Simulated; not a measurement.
# Mg4Bi4Ca2, a composed functional: a self-consistent calculation at fixed positions

Program: an electronic-structure code (development build), plane waves with its own PAW datasets. The cell is strained, with displaced atoms. It was generated, and needn't be a real material.

## Input

Lengths are in Å, energies in eV and positions fractional. Keys for the starting density, mixing and convergence are left out.

```yaml
crystal:
  lattice:
    - [7.285818, 4.249601, 0.085164]
    - [-2.429296, 4.250797, -0.037823]
    - [0.099846, -0.013266, 8.004196]
  atoms:
    - { symbol: Mg, position: [0.150435, 0.501641, 0.615755] }
    - { symbol: Mg, position: [0.684993, 0.991755, 0.624866] }
    - { symbol: Mg, position: [0.319778, 0.016592, 0.380823] }
    - { symbol: Mg, position: [0.85163, 0.510126, 0.355855] }
    - { symbol: Bi, position: [0.174776, 0.541166, 0.253605] }
    - { symbol: Bi, position: [0.667775, 0.9817, 0.236678] }
    - { symbol: Bi, position: [0.3139, 0.00896, 0.725868] }
    - { symbol: Bi, position: [0.824391, 0.517387, 0.76136] }
    - { symbol: Ca, position: [0.99533, 0.012042, 0.99261] }
    - { symbol: Ca, position: [0.498098, 0.483772, 0.006491] }
kpoints:
  mp_grid: { grid: [2, 4, 3], shift: [0.5, 0.0, 0.0] }
magnetization:
  spin_polarized: false
scf:
  occupations: { method: fermi_dirac }
  lower_state_search: "off"
hamiltonian:
  pseudopotentials: { kind: paw }
  xc: { exchange: r2scan, correlation: pbe }
basis:
  ecutwfc: 500
```

## Result

- Free energy: -60992.3966 eV per cell, -6099.2397 eV per atom (its zero depends on the PAW datasets)
- Energy extrapolated to zero smearing: -60992.3966 eV per cell
- Valence electrons: 120
- k-points at the start of the run: 12
- Spin: not polarised

Electrons near each atom are the smooth valence density's integral over a sphere (radii in Å: Mg 1.40, Bi 1.40, Ca 1.40). The spheres may overlap, only waves up to 11 Å⁻¹ are summed, and the values aren't ionic charges.

| Atom | Electrons |
|---|---|
| Mg 1 | 8.80 |
| Mg 2 | 8.71 |
| Mg 3 | 8.82 |
| Mg 4 | 8.74 |
| Bi 5 | 13.05 |
| Bi 6 | 12.98 |
| Bi 7 | 13.02 |
| Bi 8 | 13.01 |
| Ca 9 | 8.25 |
| Ca 10 | 8.24 |

Long-wave Fourier components of the smooth valence density, as its integral over the cell times exp(-iG·r), in electrons:

| h k l | d, Å | Re | Im |
|---|---|---|---|
| 1 0 0 | 8.433 | 3.64 | -0.50 |
| 0 0 1 | 8.002 | -8.61 | -0.96 |
| 1 0 1 | 5.864 | -2.18 | 6.32 |
| 1 0 -1 | 5.747 | -0.50 | 3.61 |
| 0 1 0 | 4.895 | 0.33 | 3.79 |
| 1 1 0 | 4.250 | -22.9 | 1.76 |
| 1 -1 0 | 4.217 | -19.4 | -2.55 |
| 2 0 0 | 4.216 | -27.1 | -0.64 |
| 0 1 -1 | 4.205 | -4.66 | -2.59 |
| 0 1 1 | 4.147 | 1.09 | 0.41 |
| 0 0 2 | 4.001 | -27.5 | -3.01 |
| 1 -1 1 | 3.767 | 38.3 | 4.82 |
| 2 0 1 | 3.762 | 11.1 | -1.95 |
| 1 1 -1 | 3.759 | 8.01 | 1.03 |

This state isn't known to be the ground state.
